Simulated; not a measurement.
# K8Sb8S16, r2SCAN: a self-consistent calculation at fixed positions

Program: an electronic-structure code (development build), plane waves with its own PAW datasets. The cell is a slab in vacuum. It was generated, and needn't be a real material.

## Input

Lengths are in Å, energies in eV and positions fractional. Keys for the starting density, mixing and convergence are left out.

```yaml
crystal:
  lattice:
    - [14.427541, 0.0, 0.0]
    - [0.578559, 5.989291, 0.0]
    - [0.0, 0.0, 26.33557089]
  atoms:
    - { symbol: K, position: [0.797903, 0.028484, 0.48439573] }
    - { symbol: K, position: [0.037969, 0.737833, 0.6703145] }
    - { symbol: K, position: [0.630945, 0.471545, 0.48352823] }
    - { symbol: K, position: [0.877886, 0.209546, 0.66842372] }
    - { symbol: Sb, position: [0.503797, 0.012069, 0.43123643] }
    - { symbol: Sb, position: [0.740946, 0.742278, 0.62023058] }
    - { symbol: Sb, position: [0.688353, 0.750633, 0.34033033] }
    - { symbol: Sb, position: [0.931404, 0.479266, 0.53588172] }
    - { symbol: K, position: [0.873972, 0.29672, 0.3316862] }
    - { symbol: K, position: [0.118672, 0.023052, 0.52132643] }
    - { symbol: K, position: [0.315231, 0.485129, 0.43950414] }
    - { symbol: K, position: [0.563263, 0.206626, 0.63029576] }
    - { symbol: Sb, position: [0.161588, 0.131074, 0.37199753] }
    - { symbol: Sb, position: [0.408687, 0.857476, 0.56003562] }
    - { symbol: Sb, position: [0.024958, 0.649731, 0.40558477] }
    - { symbol: Sb, position: [0.270911, 0.374594, 0.59225242] }
    - { symbol: S, position: [0.340464, 0.938582, 0.47917256] }
    - { symbol: S, position: [0.570132, 0.683569, 0.66707542] }
    - { symbol: S, position: [0.098896, 0.525875, 0.48192451] }
    - { symbol: S, position: [0.351044, 0.241592, 0.67724262] }
    - { symbol: S, position: [0.003115, 0.0309, 0.41265206] }
    - { symbol: S, position: [0.245155, 0.743621, 0.60831891] }
    - { symbol: S, position: [0.197733, 0.75443, 0.3514006] }
    - { symbol: S, position: [0.427564, 0.470318, 0.54288812] }
    - { symbol: S, position: [0.345238, 0.225021, 0.32275739] }
    - { symbol: S, position: [0.579791, 0.955596, 0.51083818] }
    - { symbol: S, position: [0.853991, 0.535749, 0.4475449] }
    - { symbol: S, position: [0.093987, 0.24635, 0.64181125] }
    - { symbol: S, position: [0.699537, 0.105012, 0.37629469] }
    - { symbol: S, position: [0.926926, 0.824208, 0.57203665] }
    - { symbol: S, position: [0.510684, 0.664646, 0.38978478] }
    - { symbol: S, position: [0.750583, 0.39797, 0.58361462] }
kpoints:
  mp_grid: { grid: [2, 3, 1], shift: [0.0, 0.0, 0.0] }
magnetization:
  spin_polarized: false
scf:
  occupations: { method: fermi_dirac }
  lower_state_search: "off"
hamiltonian:
  pseudopotentials: { kind: paw }
  xc: r2scan
efield:
  axis: 3
  dipole_correction: true
basis:
  ecutwfc: 500
```

## Result

- Free energy: -78839.7709 eV per cell, -2463.7428 eV per atom (its zero depends on the PAW datasets)
- Energy extrapolated to zero smearing: -78839.4680 eV per cell
- Valence electrons: 288
- k-points at the start of the run: 4
- Spin: not polarised

Electrons near each atom are the smooth valence density's integral over a sphere (radii in Å: K 1.40, Sb 1.40, S 1.32). The spheres may overlap, only waves up to 11 Å⁻¹ are summed, and the values aren't ionic charges.

| Atom | Electrons |
|---|---|
| K 1 | 7.84 |
| K 2 | 7.83 |
| K 3 | 7.85 |
| K 4 | 7.82 |
| Sb 5 | 13.05 |
| Sb 6 | 13.03 |
| Sb 7 | 12.93 |
| Sb 8 | 13.02 |
| K 9 | 7.81 |
| K 10 | 7.83 |
| K 11 | 7.85 |
| K 12 | 7.84 |
| Sb 13 | 12.94 |
| Sb 14 | 13.04 |
| Sb 15 | 13.13 |
| Sb 16 | 13.04 |
| S 17 | 5.35 |
| S 18 | 5.04 |
| S 19 | 5.34 |
| S 20 | 5.02 |
| S 21 | 5.44 |
| S 22 | 5.37 |
| S 23 | 5.22 |
| S 24 | 5.38 |
| S 25 | 4.92 |
| S 26 | 5.36 |
| S 27 | 5.25 |
| S 28 | 5.11 |
| S 29 | 5.27 |
| S 30 | 5.41 |
| S 31 | 5.23 |
| S 32 | 5.40 |

Long-wave Fourier components of the smooth valence density, as its integral over the cell times exp(-iG·r), in electrons:

| h k l | d, Å | Re | Im |
|---|---|---|---|
| 0 0 1 | 26.336 | -223 | 1.67 |
| 1 0 0 | 14.361 | 5.14 | 0.37 |
| 0 0 2 | 13.168 | 80.7 | -1.97 |
| 1 0 1 | 12.608 | -2.14 | -0.92 |
| 1 0 -1 | 12.608 | -2.30 | 5.01 |
| 1 0 2 | 9.705 | -3.07 | 0.41 |
| 1 0 -2 | 9.705 | -5.13 | -13.0 |
| 0 0 3 | 8.778 | 34.4 | 1.85 |
| 1 0 3 | 7.490 | 6.56 | -2.66 |
| 1 0 -3 | 7.490 | 9.82 | 14.5 |
| 2 0 0 | 7.180 | 0.14 | 1.05 |
| 2 0 1 | 6.928 | -20.1 | -1.19 |
| 2 0 -1 | 6.928 | 9.91 | -6.87 |
| 0 0 4 | 6.584 | -60.7 | -3.23 |

This state isn't known to be the ground state.
